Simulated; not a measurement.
# PrHg3, PBE: a self-consistent calculation at fixed positions

Program: an electronic-structure code (development build), plane waves with its own PAW datasets. The cell is a known structure type with other elements put in, then strained and with its atoms displaced. It was generated, and needn't be a real material.

## Input

Lengths are in Å, energies in eV and positions fractional. Keys for the starting density, mixing and convergence are left out.

```yaml
crystal:
  lattice:
    - [4.599284, 0.040248, -0.002328]
    - [0.040248, 4.664395, -0.039715]
    - [-0.002328, -0.039715, 4.476638]
  atoms:
    - { symbol: Pr, position: [0.997308, 0.062247, 0.986014] }
    - { symbol: Hg, position: [0.976614, 0.499373, 0.530606] }
    - { symbol: Hg, position: [0.485582, 0.013107, 0.499137] }
    - { symbol: Hg, position: [0.475057, 0.490105, 0.010241] }
kpoints:
  mp_grid: { grid: [4, 4, 4], shift: [0.5, 0.0, 0.0] }
magnetization:
  spin_polarized: false
scf:
  occupations: { method: fermi_dirac }
  lower_state_search: "off"
hamiltonian:
  pseudopotentials: { kind: paw }
  xc: pbe
basis:
  ecutwfc: 420
```

## Result

- Free energy: -48375.1568 eV per cell, -12093.7892 eV per atom (its zero depends on the PAW datasets)
- Energy extrapolated to zero smearing: -48374.8804 eV per cell
- Valence electrons: 73
- k-points at the start of the run: 32
- Spin: not polarised

Electrons near each atom are the smooth valence density's integral over a sphere (radii in Å: Pr 1.40, Hg 1.40). The spheres may overlap, only waves up to 11 Å⁻¹ are summed, and the values aren't ionic charges.

| Atom | Electrons |
|---|---|
| Pr 1 | 10.47 |
| Hg 2 | 18.65 |
| Hg 3 | 18.63 |
| Hg 4 | 18.64 |

Long-wave Fourier components of the smooth valence density, as its integral over the cell times exp(-iG·r), in electrons:

| h k l | d, Å | Re | Im |
|---|---|---|---|
| 0 1 0 | 4.663 | -8.14 | -5.82 |
| 1 0 0 | 4.599 | -7.34 | -1.49 |
| 0 0 1 | 4.476 | -7.21 | 2.71 |
| 1 1 0 | 3.303 | -7.77 | -1.57 |
| 0 1 -1 | 3.258 | -7.95 | -0.82 |
| 1 -1 0 | 3.246 | -7.36 | -0.44 |
| 1 0 -1 | 3.209 | -6.09 | -6.62 |
| 1 0 1 | 3.206 | -7.12 | 1.30 |
| 0 1 1 | 3.202 | -7.59 | -3.27 |
| 1 1 -1 | 2.674 | 36.7 | 4.91 |
| 1 -1 1 | 2.643 | 37.1 | 3.89 |
| 1 1 1 | 2.642 | 37.4 | 0.13 |
| 1 -1 -1 | 2.614 | 36.2 | 8.56 |
| 0 2 0 | 2.332 | 31.2 | -2.86 |

This state isn't known to be the ground state.
